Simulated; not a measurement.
# Y3Yb3Pd3, r2SCAN +U: a self-consistent calculation at fixed positions

Program: an electronic-structure code (development build), plane waves with its own PAW datasets. The cell is a known structure type with other elements put in, at an estimated volume. It was generated, and needn't be a real material.

## Input

Lengths are in Å, energies in eV and positions fractional. Keys for the starting density, mixing and convergence are left out.

```yaml
crystal:
  lattice:
    - [3.695748, 6.401222, 0.0]
    - [-3.695748, 6.401222, 0.0]
    - [0.0, 0.0, 4.495056]
  atoms:
    - { symbol: "Y", position: [0.57308, 0.42692, 0.5] }
    - { symbol: "Y", position: [0.42692, 0.0, 0.5] }
    - { symbol: "Y", position: [0.0, 0.57308, 0.5] }
    - { symbol: Yb, position: [0.3333, 0.3334, 0.0] }
    - { symbol: Yb, position: [0.6667, 0.6666, 0.0] }
    - { symbol: Yb, position: [0.0, 0.0, 0.5] }
    - { symbol: Pd, position: [0.2443, 0.7557, 0.0] }
    - { symbol: Pd, position: [0.7557, 0.0, 0.0] }
    - { symbol: Pd, position: [0.0, 0.2443, 0.0] }
kpoints:
  mp_grid: { grid: [3, 3, 4], shift: [0.0, 0.0, 0.5] }
magnetization:
  spin_polarized: false
scf:
  occupations: { method: methfessel_paxton, width: 0.1939 }
hamiltonian:
  pseudopotentials: { kind: paw }
  xc: r2scan
  hubbard:
    projectors: all-electron-ortho-atomic
    sites:
      - { species: Pd, l: d, u_eff: 3.07 }
      - { species: Yb, l: f, u_eff: 2.85 }
basis:
  ecutwfc: 500
```

## Result

- Free energy: -73953.0639 eV per cell, -8217.0071 eV per atom (its zero depends on the PAW datasets)
- Energy extrapolated to zero smearing: -73953.0660 eV per cell
- Valence electrons: 159
- k-points at the start of the run: 18 (the crystal's symmetry wasn't imposed)
- Spin: not polarised

Electrons near each atom are the smooth valence density's integral over a sphere (radii in Å: Y 1.40, Yb 1.40, Pd 1.40). The spheres may overlap, only waves up to 11 Å⁻¹ are summed, and the values aren't ionic charges.

| Atom | Electrons |
|---|---|
| Y 1 | 8.84 |
| Y 2 | 8.84 |
| Y 3 | 8.84 |
| Yb 4 | 22.31 |
| Yb 5 | 22.31 |
| Yb 6 | 22.23 |
| Pd 7 | 17.37 |
| Pd 8 | 17.37 |
| Pd 9 | 17.37 |

Eigenvalues of the Hubbard occupation matrices (for one spin):

- Yb 4 4f: 0.98 0.99 0.99 0.99 0.99 0.99 0.99
- Yb 5 4f: 0.98 0.99 0.99 0.99 0.99 0.99 0.99
- Yb 6 4f: 0.98 0.98 0.99 0.99 0.99 0.99 0.99
- Pd 7 4d: 0.93 0.93 0.95 0.96 0.96
- Pd 8 4d: 0.93 0.93 0.95 0.96 0.96
- Pd 9 4d: 0.93 0.93 0.95 0.96 0.96

Long-wave Fourier components of the smooth valence density, as its integral over the cell times exp(-iG·r), in electrons:

| h k l | d, Å | Re | Im |
|---|---|---|---|
| 0 1 0 | 6.401 | 10.3 | 0.00 |
| 1 0 0 | 6.401 | 10.3 | 0.00 |
| 1 1 0 | 6.401 | 10.3 | 0.00 |
| 0 0 1 | 4.495 | 41.7 | 0.00 |
| 1 -1 0 | 3.696 | 34.9 | 15.4 |
| 1 2 0 | 3.696 | 34.9 | 15.4 |
| 2 1 0 | 3.696 | 34.9 | -15.4 |
| 0 1 1 | 3.679 | -17.1 | 0.00 |
| 0 1 -1 | 3.679 | -17.1 | 0.00 |
| 1 0 1 | 3.679 | -17.1 | 0.00 |
| 1 0 -1 | 3.679 | -17.1 | 0.00 |
| 1 1 1 | 3.679 | -17.1 | 0.00 |
| 1 1 -1 | 3.679 | -17.1 | 0.00 |
| 0 2 0 | 3.201 | -0.11 | 0.00 |

This state isn't known to be the ground state.
